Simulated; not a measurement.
# Ni2Ca6O7, a composed functional: a self-consistent calculation at fixed positions

Program: an electronic-structure code (development build), plane waves with its own PAW datasets. The cell is a known structure type with other elements put in, then strained and with its atoms displaced. It was generated, and needn't be a real material.

## Input

Lengths are in Å, energies in eV and positions fractional. Keys for the starting density, mixing and convergence are left out.

```yaml
crystal:
  lattice:
    - [4.46676, 2.45855, 2.912588]
    - [-4.663058, 2.746448, 2.95623]
    - [0.151178, -5.249511, 2.971703]
  atoms:
    - { symbol: Ni, position: [0.383403, 0.37903, 0.350246] }
    - { symbol: Ni, position: [0.620696, 0.636625, 0.62622] }
    - { symbol: Ca, position: [0.218031, 0.390117, 0.913174] }
    - { symbol: Ca, position: [0.883643, 0.198559, 0.351645] }
    - { symbol: Ca, position: [0.324789, 0.89959, 0.20012] }
    - { symbol: Ca, position: [0.78295, 0.670311, 0.109581] }
    - { symbol: Ca, position: [0.108777, 0.792954, 0.626168] }
    - { symbol: Ca, position: [0.645368, 0.110074, 0.784348] }
    - { symbol: O, position: [0.528567, 0.272009, 0.140459] }
    - { symbol: O, position: [0.173306, 0.543252, 0.302497] }
    - { symbol: O, position: [0.284709, 0.164638, 0.547301] }
    - { symbol: O, position: [0.457906, 0.72754, 0.821074] }
    - { symbol: O, position: [0.846254, 0.475055, 0.739997] }
    - { symbol: O, position: [0.707576, 0.848197, 0.470048] }
    - { symbol: O, position: [0.980424, 0.002626, 0.003774] }
kpoints:
  mp_grid: { grid: [3, 3, 3], shift: [0.5, 0.0, 0.0] }
magnetization:
  spin_polarized: false
scf:
  occupations: { method: fermi_dirac, width: 0.0647 }
  lower_state_search: "off"
hamiltonian:
  pseudopotentials: { kind: paw }
  xc: { exchange: rpbe, correlation: lyp }
basis:
  ecutwfc: 420
```

## Result

- Free energy: -26626.8830 eV per cell, -1775.1255 eV per atom (its zero depends on the PAW datasets)
- Energy extrapolated to zero smearing: -26626.8060 eV per cell
- Valence electrons: 138
- k-points at the start of the run: 14
- Spin: not polarised

Electrons near each atom are the smooth valence density's integral over a sphere (radii in Å: Ni 1.38, Ca 1.40, O 0.95). The spheres may overlap, only waves up to 11 Å⁻¹ are summed, and the values aren't ionic charges.

| Atom | Electrons |
|---|---|
| Ni 1 | 19.05 |
| Ni 2 | 19.10 |
| Ca 3 | 8.55 |
| Ca 4 | 8.52 |
| Ca 5 | 8.56 |
| Ca 6 | 8.57 |
| Ca 7 | 8.57 |
| Ca 8 | 8.58 |
| O 9 | 5.77 |
| O 10 | 5.74 |
| O 11 | 5.65 |
| O 12 | 5.80 |
| O 13 | 5.66 |
| O 14 | 5.73 |
| O 15 | 5.62 |

Long-wave Fourier components of the smooth valence density, as its integral over the cell times exp(-iG·r), in electrons:

| h k l | d, Å | Re | Im |
|---|---|---|---|
| 0 1 0 | 5.986 | -16.1 | 3.09 |
| 0 0 1 | 5.896 | -15.8 | -1.53 |
| 1 0 0 | 5.755 | -19.4 | -0.42 |
| 0 1 -1 | 4.663 | 24.9 | -3.16 |
| 1 -1 0 | 4.558 | 25.3 | 2.33 |
| 1 0 -1 | 4.415 | 26.2 | -0.01 |
| 1 0 1 | 3.874 | -7.16 | -0.89 |
| 0 1 1 | 3.853 | -9.03 | -2.64 |
| 1 1 0 | 3.833 | -2.81 | 4.20 |
| 1 -1 1 | 3.679 | -14.7 | -4.75 |
| 1 1 -1 | 3.570 | -18.5 | 5.38 |
| 1 -1 -1 | 3.537 | -11.3 | 2.84 |
| 0 2 0 | 2.993 | -9.37 | -0.61 |
| 0 0 2 | 2.948 | -11.2 | -2.12 |

This state isn't known to be the ground state.
